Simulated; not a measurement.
# C3NSH5, r2SCAN0: a self-consistent calculation at fixed positions

Program: an electronic-structure code (development build), plane waves with its own PAW datasets. The system is an isolated atom, molecule or cluster in a periodic box.

## Input

Lengths are in Å, energies in eV and positions fractional. Keys for the starting density, mixing and convergence are left out.

```yaml
crystal:
  lattice:
    - [14.235478, 0.0, 0.0]
    - [0.0, 13.2881, 0.0]
    - [0.0, 0.0, 11.832254]
  atoms:
    - { symbol: C, position: [0.441701901, 0.556743279, 0.47173727] }
    - { symbol: "N", position: [0.534717628, 0.58096514, 0.492920556] }
    - { symbol: C, position: [0.599846727, 0.489416079, 0.503169623] }
    - { symbol: S, position: [0.512928463, 0.383878058, 0.472825597] }
    - { symbol: C, position: [0.413799769, 0.45229825, 0.465219087] }
    - { symbol: H, position: [0.380359039, 0.616121942, 0.470997584] }
    - { symbol: H, position: [0.533665419, 0.605562112, 0.568889435] }
    - { symbol: H, position: [0.641669214, 0.497556182, 0.431110565] }
    - { symbol: H, position: [0.626721367, 0.479728154, 0.567300895] }
    - { symbol: H, position: [0.358330786, 0.428543162, 0.446590164] }
kpoints:
  mp_grid: { grid: [1, 1, 1], shift: [0, 0, 0] }
magnetization:
  spin_polarized: false
scf:
  occupations: { method: fermi_dirac }
hamiltonian:
  pseudopotentials: { kind: paw }
  xc: r2scan0
basis:
  ecutwfc: 500
```

## Result

- Free energy: -2120.1090 eV per cell, -212.0109 eV per atom (its zero depends on the PAW datasets)
- Valence electrons: 28
- k-points at the start of the run: 1
- Spin: not polarised

Electrons near each atom are the smooth valence density's integral over a sphere (radii in Å: C 1.06, N 1.02, S 1.32, H 0.66). The spheres may overlap, only waves up to 11 Å⁻¹ are summed, and the values aren't ionic charges.

| Atom | Electrons |
|---|---|
| C 1 | 4.56 |
| N 2 | 5.58 |
| C 3 | 4.71 |
| S 4 | 5.80 |
| C 5 | 4.69 |
| H 6 | 0.77 |
| H 7 | 1.10 |
| H 8 | 0.95 |
| H 9 | 1.24 |
| H 10 | 1.18 |

Long-wave Fourier components of the smooth valence density, as its integral over the cell times exp(-iG·r), in electrons:

| h k l | d, Å | Re | Im |
|---|---|---|---|
| 1 0 0 | 14.236 | -24.4 | 0.61 |
| 0 1 0 | 13.288 | -24.0 | -0.90 |
| 0 0 1 | 11.832 | -26.4 | -2.83 |
| 1 1 0 | 9.714 | 20.7 | 0.08 |
| 1 -1 0 | 9.714 | 20.8 | -1.40 |
| 1 0 1 | 9.099 | 22.1 | 1.83 |
| 1 0 -1 | 9.099 | 23.9 | -3.03 |
| 0 1 1 | 8.837 | 22.0 | 3.09 |
| 0 1 -1 | 8.837 | 23.3 | -1.67 |
| 1 1 1 | 7.508 | -18.1 | -1.94 |
| 1 1 -1 | 7.508 | -20.9 | 2.08 |
| 1 -1 1 | 7.508 | -19.5 | -0.83 |
| 1 -1 -1 | 7.508 | -19.9 | 3.26 |
| 2 0 0 | 7.118 | 15.5 | -0.96 |

This state isn't known to be the ground state.
